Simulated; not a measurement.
# ReF6Rb2, a composed functional: a self-consistent calculation at fixed positions

Program: an electronic-structure code (development build), plane waves with its own PAW datasets. The cell is a known structure type with other elements put in, then strained and with its atoms displaced. It was generated, and needn't be a real material.

## Input

Lengths are in Å, energies in eV and positions fractional. Keys for the starting density, mixing and convergence are left out.

```yaml
crystal:
  lattice:
    - [2.99216, 5.40538, 0.041008]
    - [-3.049254, 5.438343, 0.055857]
    - [-0.011571, 0.043578, 4.729858]
  atoms:
    - { symbol: Re, position: [0.998213, 0.007152, 0.005673] }
    - { symbol: F, position: [0.345277, 0.829604, 0.227998] }
    - { symbol: F, position: [0.844796, 0.32216, 0.254492] }
    - { symbol: F, position: [0.824615, 0.847696, 0.223065] }
    - { symbol: F, position: [0.161783, 0.158871, 0.775729] }
    - { symbol: F, position: [0.176566, 0.674163, 0.75039] }
    - { symbol: F, position: [0.672271, 0.14692, 0.77582] }
    - { symbol: Rb, position: [0.331285, 0.326199, 0.296686] }
    - { symbol: Rb, position: [0.666724, 0.663957, 0.700119] }
kpoints:
  mp_grid: { grid: [4, 4, 4], shift: [0.0, 0.0, 0.0] }
magnetization:
  spin_polarized: false
scf:
  occupations: { method: fermi_dirac, width: 0.1345 }
  lower_state_search: "off"
hamiltonian:
  pseudopotentials: { kind: paw }
  xc: { exchange: r2scan, correlation: pbesol }
basis:
  ecutwfc: 500
```

## Result

- Free energy: -22335.7527 eV per cell, -2481.7503 eV per atom (its zero depends on the PAW datasets)
- Energy extrapolated to zero smearing: -22335.4830 eV per cell
- Valence electrons: 75
- k-points at the start of the run: 36
- Spin: not polarised

Electrons near each atom are the smooth valence density's integral over a sphere (radii in Å: Re 1.40, F 0.96, Rb 1.40). The spheres may overlap, only waves up to 11 Å⁻¹ are summed, and the values aren't ionic charges.

| Atom | Electrons |
|---|---|
| Re 1 | 13.37 |
| F 2 | 6.71 |
| F 3 | 6.71 |
| F 4 | 6.72 |
| F 5 | 6.73 |
| F 6 | 6.70 |
| F 7 | 6.72 |
| Rb 8 | 7.46 |
| Rb 9 | 7.46 |

Long-wave Fourier components of the smooth valence density, as its integral over the cell times exp(-iG·r), in electrons:

| h k l | d, Å | Re | Im |
|---|---|---|---|
| 1 1 0 | 5.421 | 11.9 | -1.06 |
| 0 1 0 | 5.301 | 13.7 | -0.36 |
| 1 0 0 | 5.253 | 11.3 | 0.27 |
| 0 0 1 | 4.729 | 11.2 | -0.44 |
| 1 1 1 | 3.596 | 8.93 | 0.73 |
| 0 1 1 | 3.552 | 13.3 | -0.54 |
| 1 1 -1 | 3.532 | 12.4 | -0.44 |
| 1 0 1 | 3.523 | 12.7 | 0.10 |
| 1 0 -1 | 3.507 | 8.48 | 0.17 |
| 0 1 -1 | 3.506 | 12.1 | -0.12 |
| 1 2 0 | 3.116 | 5.82 | 1.44 |
| 2 1 0 | 3.087 | 5.74 | -1.50 |
| 1 -1 0 | 3.021 | 5.47 | 3.25 |
| 2 2 0 | 2.711 | -12.9 | -0.79 |

This state isn't known to be the ground state.
